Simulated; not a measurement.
# LuRh2Si2, PBE: a self-consistent calculation at fixed positions

Program: an electronic-structure code (development build), plane waves with its own PAW datasets. The cell is a known structure type with other elements put in, then strained and with its atoms displaced. It was generated, and needn't be a real material.

## Input

Lengths are in Å, energies in eV and positions fractional. Keys for the starting density, mixing and convergence are left out.

```yaml
crystal:
  lattice:
    - [-0.014469, 4.059329, -0.000168]
    - [4.066049, -0.014469, -0.020353]
    - [2.05116, 2.02264, -5.056277]
  atoms:
    - { symbol: Lu, position: [0.990097, 0.971944, 0.00918] }
    - { symbol: Rh, position: [0.699012, 0.271516, 0.512452] }
    - { symbol: Rh, position: [0.207818, 0.753031, 0.503631] }
    - { symbol: Si, position: [0.365714, 0.388109, 0.234008] }
    - { symbol: Si, position: [0.607522, 0.639786, 0.768564] }
kpoints:
  mp_grid: { grid: [5, 5, 4], shift: [0.0, 0.0, 0.0] }
magnetization:
  spin_polarized: false
scf:
  occupations: { method: fermi_dirac }
  lower_state_search: "off"
hamiltonian:
  pseudopotentials: { kind: paw }
  xc: pbe
basis:
  ecutwfc: 420
```

## Result

- Free energy: -28814.9266 eV per cell, -5762.9853 eV per atom (its zero depends on the PAW datasets)
- Energy extrapolated to zero smearing: -28814.8880 eV per cell
- Valence electrons: 67
- k-points at the start of the run: 51
- Spin: not polarised

Electrons near each atom are the smooth valence density's integral over a sphere (radii in Å: Lu 1.40, Rh 1.40, Si 1.40). The spheres may overlap, only waves up to 11 Å⁻¹ are summed, and the values aren't ionic charges.

| Atom | Electrons |
|---|---|
| Lu 1 | 22.80 |
| Rh 2 | 16.49 |
| Rh 3 | 16.49 |
| Si 4 | 3.79 |
| Si 5 | 3.88 |

Long-wave Fourier components of the smooth valence density, as its integral over the cell times exp(-iG·r), in electrons:

| h k l | d, Å | Re | Im |
|---|---|---|---|
| 0 0 1 | 5.046 | -6.69 | 0.21 |
| 0 1 1 | 3.784 | 18.5 | 2.30 |
| 1 0 1 | 3.766 | 16.5 | -0.13 |
| 1 0 0 | 3.766 | 15.9 | 0.77 |
| 0 1 0 | 3.758 | 15.0 | 3.73 |
| 1 -1 0 | 2.883 | -0.73 | -9.09 |
| 1 1 1 | 2.862 | -2.02 | -0.44 |
| 0 1 2 | 2.605 | 14.2 | 1.27 |
| 1 0 2 | 2.590 | 16.8 | -0.70 |
| 1 0 -1 | 2.590 | 17.2 | 2.27 |
| 0 1 -1 | 2.579 | 16.4 | 3.54 |
| 0 0 2 | 2.523 | 32.0 | -3.57 |
| 1 -1 -1 | 2.511 | 31.6 | 6.48 |
| 1 1 2 | 2.497 | 32.9 | 3.91 |

This state isn't known to be the ground state.
